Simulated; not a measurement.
# Cs2I2Tl2Re2, PBE: a self-consistent calculation at fixed positions

Program: an electronic-structure code (development build), plane waves with its own PAW datasets. The cell is a known structure type with other elements put in, at an estimated volume. It was generated, and needn't be a real material.

## Input

Lengths are in Å, energies in eV and positions fractional. Keys for the starting density, mixing and convergence are left out.

```yaml
crystal:
  lattice:
    - [4.78507761, 0.0, 0.0]
    - [2.3925393, -7.75599194, 0.0]
    - [0.0, 0.0, -7.56549346]
  atoms:
    - { symbol: Cs, position: [0.39647, 0.20706, 0.25] }
    - { symbol: Cs, position: [0.60353, 0.79294, 0.75] }
    - { symbol: I, position: [0.29755, 0.4049, 0.75] }
    - { symbol: I, position: [0.70245, 0.5951, 0.25] }
    - { symbol: Tl, position: [0.88317, 0.23366, 0.75] }
    - { symbol: Tl, position: [0.11683, 0.76634, 0.25] }
    - { symbol: Re, position: [0.0, 0.0, 0.5], spin: 2.0 }
    - { symbol: Re, position: [0.0, 0.0, 0.0], spin: 2.0 }
kpoints:
  mp_grid: { grid: [4, 3, 3], shift: [0.5, 0.0, 0.0] }
magnetization:
  spin_polarized: true
scf:
  occupations: { method: gaussian, width: 0.2627 }
hamiltonian:
  pseudopotentials: { kind: paw }
  xc: pbe
basis:
  ecutwfc: 420
```

## Result

- Free energy: -70980.8015 eV per cell, -8872.6002 eV per atom (its zero depends on the PAW datasets)
- Energy extrapolated to zero smearing: -70980.6642 eV per cell
- Valence electrons: 108
- k-points at the start of the run: 12
- Spin: collinear
- Total spin moment of the cell: about 6.1 μB

Electrons near each atom are the smooth valence density's integral over a sphere (radii in Å: Cs 1.40, I 1.40, Tl 1.40, Re 1.40). The spheres may overlap, only waves up to 11 Å⁻¹ are summed, and the values aren't ionic charges. The spin moments are the program's own, from other spheres that don't overlap.

| Atom | Electrons | Spin moment, μB |
|---|---|---|
| Cs 1 | 6.71 | 0.06 |
| Cs 2 | 6.71 | 0.06 |
| I 3 | 15.19 | 0.02 |
| I 4 | 15.19 | 0.02 |
| Tl 5 | 11.58 | 0.02 |
| Tl 6 | 11.58 | 0.02 |
| Re 7 | 13.39 | 2.10 |
| Re 8 | 13.39 | 2.10 |

Long-wave Fourier components of the smooth valence density, as its integral over the cell times exp(-iG·r), in electrons:

| h k l | d, Å | Re | Im |
|---|---|---|---|
| 0 1 0 | 7.756 | 7.93 | 0.00 |
| 0 1 1 | 5.416 | 24.8 | 0.00 |
| 0 1 -1 | 5.416 | -24.8 | 0.00 |
| 1 1 0 | 4.572 | 20.8 | 0.00 |
| 1 0 0 | 4.572 | 20.8 | 0.00 |
| 1 1 1 | 3.913 | -6.33 | 0.00 |
| 1 1 -1 | 3.913 | 6.33 | 0.00 |
| 1 0 1 | 3.913 | 6.33 | 0.00 |
| 1 0 -1 | 3.913 | -6.33 | 0.00 |
| 0 2 0 | 3.878 | 4.88 | 0.00 |
| 0 0 2 | 3.783 | -29.4 | 0.00 |
| 1 2 0 | 3.512 | 30.5 | 0.00 |
| 1 -1 0 | 3.512 | 30.5 | 0.00 |
| 0 2 1 | 3.451 | -21.6 | 0.00 |

This state isn't known to be the ground state.
